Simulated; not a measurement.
# As2La2, a composed functional: a self-consistent calculation at fixed positions

Program: an electronic-structure code (development build), plane waves with its own PAW datasets. The cell is strained, with displaced atoms. It was generated, and needn't be a real material.

## Input

Lengths are in Å, energies in eV and positions fractional. Keys for the starting density, mixing and convergence are left out.

```yaml
crystal:
  lattice:
    - [-3.230457, 5.978708, 3.005002]
    - [3.176119, -0.007023, 2.964709]
    - [3.213498, 3.003076, -0.044403]
  atoms:
    - { symbol: As, position: [0.995006, 0.968593, 0.032365] }
    - { symbol: As, position: [0.527955, 0.486168, 0.963633] }
    - { symbol: La, position: [0.239586, 0.727447, 0.55368] }
    - { symbol: La, position: [0.754535, 0.276421, 0.512902] }
kpoints:
  mp_grid: { grid: [2, 3, 3], shift: [0, 0, 0] }
magnetization:
  spin_polarized: false
scf:
  occupations: { method: fermi_dirac }
hamiltonian:
  pseudopotentials: { kind: paw }
  xc:
    exchange: pbe
    correlation: pbe
    exx: [{ coeff: 0.172, omega: 0.972 }, { coeff: 0.076 }]
basis:
  ecutwfc: 420
```

## Result

The hybrid ran on the mesh above. Its free energy and density were then corrected to a 3×5×5 mesh, by adding the change that a PBE run showed between the two meshes.

- Free energy: -22224.9799 eV per cell, -5556.2450 eV per atom (its zero depends on the PAW datasets)
- Valence electrons: 52
- k-points at the start of the run: 10
- Spin: not polarised

Electrons near each atom are the smooth valence density's integral over a sphere (radii in Å: As 1.40, La 1.40). The spheres may overlap, only waves up to 11 Å⁻¹ are summed, and the values aren't ionic charges.

| Atom | Electrons |
|---|---|
| As 1 | 14.26 |
| As 2 | 14.19 |
| La 3 | 8.14 |
| La 4 | 8.24 |

Long-wave Fourier components of the smooth valence density, as its integral over the cell times exp(-iG·r), in electrons:

| h k l | d, Å | Re | Im |
|---|---|---|---|
| 1 0 0 | 7.094 | 1.02 | 2.92 |
| 0 1 1 | 3.796 | 0.89 | -3.73 |
| 1 0 1 | 3.654 | 0.70 | -2.78 |
| 0 1 0 | 3.623 | -1.79 | 1.24 |
| 0 0 1 | 3.575 | 12.0 | 2.43 |
| 2 0 0 | 3.547 | 11.6 | -3.55 |
| 1 -1 0 | 3.519 | 11.8 | -5.08 |
| 1 1 1 | 3.507 | 12.4 | 3.89 |
| 1 -1 -1 | 3.208 | 28.6 | -2.56 |
| 2 0 1 | 2.998 | 27.8 | -4.00 |
| 1 1 0 | 2.996 | 27.7 | 1.45 |
| 1 0 -1 | 2.870 | -0.73 | 5.82 |
| 2 -1 0 | 2.828 | 1.29 | 2.78 |
| 2 1 1 | 2.742 | -0.80 | 1.00 |

This state isn't known to be the ground state.
